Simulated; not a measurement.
# Pt3Mg3Nd3, PBE +U: a self-consistent calculation at fixed positions

Program: an electronic-structure code (development build), plane waves with its own PAW datasets. The cell is a slab in vacuum. It was generated, and needn't be a real material.

## Input

Lengths are in Å, energies in eV and positions fractional. Keys for the starting density, mixing and convergence are left out.

```yaml
crystal:
  lattice:
    - [7.430587, 0.0, 0.0]
    - [-3.713926, -6.46103, 0.0]
    - [0.0, 0.0, 14.302221]
  atoms:
    - { symbol: Pt, position: [0.667225, 0.338421, 0.076594], spin: 0.0 }
    - { symbol: Pt, position: [0.340207, 0.668185, 0.072723], spin: 0.0 }
    - { symbol: Mg, position: [0.993291, 0.248975, 0.070963], spin: 0.0 }
    - { symbol: Mg, position: [0.757749, 0.75246, 0.070005], spin: 0.0 }
    - { symbol: Mg, position: [0.253048, 0.994707, 0.076519], spin: 0.0 }
    - { symbol: Pt, position: [0.993966, 0.009218, 0.213539], spin: 0.0 }
    - { symbol: Nd, position: [0.997279, 0.586783, 0.215863], spin: 3.0 }
    - { symbol: Nd, position: [0.412604, 0.420869, 0.213826], spin: 3.0 }
    - { symbol: Nd, position: [0.58563, 0.994816, 0.216122], spin: 3.0 }
kpoints:
  mp_grid: { grid: [3, 3, 1], shift: [0.0, 0.0, 0.0] }
magnetization:
  spin_polarized: true
scf:
  occupations: { method: fermi_dirac }
hamiltonian:
  pseudopotentials: { kind: paw }
  xc: pbe
  hubbard:
    projectors: all-electron-ortho-atomic
    sites: [{ species: Nd, l: f, u_eff: 6.44 }]
basis:
  ecutwfc: 420
```

## Result

- Free energy: -65332.6001 eV per cell, -7259.1778 eV per atom (its zero depends on the PAW datasets)
- Energy extrapolated to zero smearing: -65332.4839 eV per cell
- Valence electrons: 126
- k-points at the start of the run: 5
- Spin: collinear
- Total spin moment of the cell: about 10.6 μB

Electrons near each atom are the smooth valence density's integral over a sphere (radii in Å: Pt 1.40, Mg 1.40, Nd 1.40). The spheres may overlap, only waves up to 11 Å⁻¹ are summed, and the values aren't ionic charges. The spin moments are the program's own, from other spheres that don't overlap.

| Atom | Electrons | Spin moment, μB |
|---|---|---|
| Pt 1 | 16.89 | 0.00 |
| Pt 2 | 16.88 | 0.00 |
| Mg 3 | 8.93 | 0.00 |
| Mg 4 | 8.93 | 0.00 |
| Mg 5 | 8.93 | 0.00 |
| Pt 6 | 16.90 | -0.03 |
| Nd 7 | 11.41 | 3.14 |
| Nd 8 | 11.42 | 3.12 |
| Nd 9 | 11.43 | 3.13 |

Long-wave Fourier components of the smooth valence density, as the integral over the cell of the density times exp(-iG·r), in electrons:

| h k l | d, Å | Re | Im |
|---|---|---|---|
| 0 0 1 | 14.302 | 70.5 | -85.2 |
| 0 0 2 | 7.151 | -10.8 | -70.9 |
| 0 1 0 | 6.461 | 0.50 | 0.56 |
| 1 0 0 | 6.442 | 0.61 | 1.46 |
| 1 -1 0 | 6.441 | 1.19 | 1.97 |
| 0 1 1 | 5.888 | -4.87 | -3.85 |
| 0 1 -1 | 5.888 | -4.61 | 5.12 |
| 1 0 1 | 5.874 | -3.68 | -3.62 |
| 1 0 -1 | 5.874 | -5.64 | 5.15 |
| 1 -1 1 | 5.873 | -2.59 | -4.11 |
| 1 -1 -1 | 5.873 | -5.48 | 5.16 |
| 0 1 2 | 4.794 | -10.8 | 2.85 |
| 0 1 -2 | 4.794 | -10.6 | -0.92 |
| 1 0 2 | 4.786 | -9.87 | 2.05 |

A later search on this cell and these settings reached a lower state, so the state above isn't the ground state. An open f shell has many self-consistent states, and a run often ends in a higher one.
